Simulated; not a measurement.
# ThGa2, PBE: a self-consistent calculation at fixed positions

Program: an electronic-structure code (development build), plane waves with its own PAW datasets. The cell is a known structure type with other elements put in, at an estimated volume. It was generated, and needn't be a real material.

## Input

Lengths are in Å, energies in eV and positions fractional. Keys for the starting density, mixing and convergence are left out.

```yaml
crystal:
  lattice:
    - [4.274123, 0.0, 0.0]
    - [-2.137061, 3.701501, 0.0]
    - [0.0, 0.0, 4.221642]
  atoms:
    - { symbol: Th, position: [0.0, 0.0, 0.0] }
    - { symbol: Ga, position: [0.3333, 0.6667, 0.5] }
    - { symbol: Ga, position: [0.6666, 0.3333, 0.5] }
kpoints:
  mp_grid: { grid: [5, 5, 4], shift: [0.0, 0.0, 0.0] }
magnetization:
  spin_polarized: false
scf:
  occupations: { method: fermi_dirac }
  lower_state_search: "off"
hamiltonian:
  pseudopotentials: { kind: paw }
  xc: pbe
basis:
  ecutwfc: 420
```

## Result

- Free energy: -20801.6017 eV per cell, -6933.8672 eV per atom (its zero depends on the PAW datasets)
- Energy extrapolated to zero smearing: -20801.5831 eV per cell
- Valence electrons: 38
- k-points at the start of the run: 27
- Spin: not polarised

Electrons near each atom are the smooth valence density's integral over a sphere (radii in Å: Th 1.40, Ga 1.40). The spheres may overlap, only waves up to 11 Å⁻¹ are summed, and the values aren't ionic charges.

| Atom | Electrons |
|---|---|
| Th 1 | 8.46 |
| Ga 2 | 12.32 |
| Ga 3 | 12.32 |

Long-wave Fourier components of the smooth valence density, as its integral over the cell times exp(-iG·r), in electrons:

| h k l | d, Å | Re | Im |
|---|---|---|---|
| 0 0 1 | 4.222 | -14.7 | 0.00 |
| 0 1 0 | 3.701 | -4.71 | 0.00 |
| 1 0 0 | 3.701 | -4.72 | 0.00 |
| 1 -1 0 | 3.701 | -4.72 | 0.00 |
| 0 1 1 | 2.783 | 11.8 | 0.00 |
| 0 1 -1 | 2.783 | 11.8 | 0.00 |
| 1 0 1 | 2.783 | 11.8 | 0.00 |
| 1 0 -1 | 2.783 | 11.8 | 0.00 |
| 1 -1 1 | 2.783 | 11.8 | 0.00 |
| 1 -1 -1 | 2.783 | 11.8 | 0.00 |
| 1 1 0 | 2.137 | 16.0 | 0.00 |
| 1 -2 0 | 2.137 | 16.0 | 0.00 |
| 2 -1 0 | 2.137 | 16.0 | 0.01 |
| 0 0 2 | 2.111 | 15.7 | 0.00 |

This state isn't known to be the ground state.
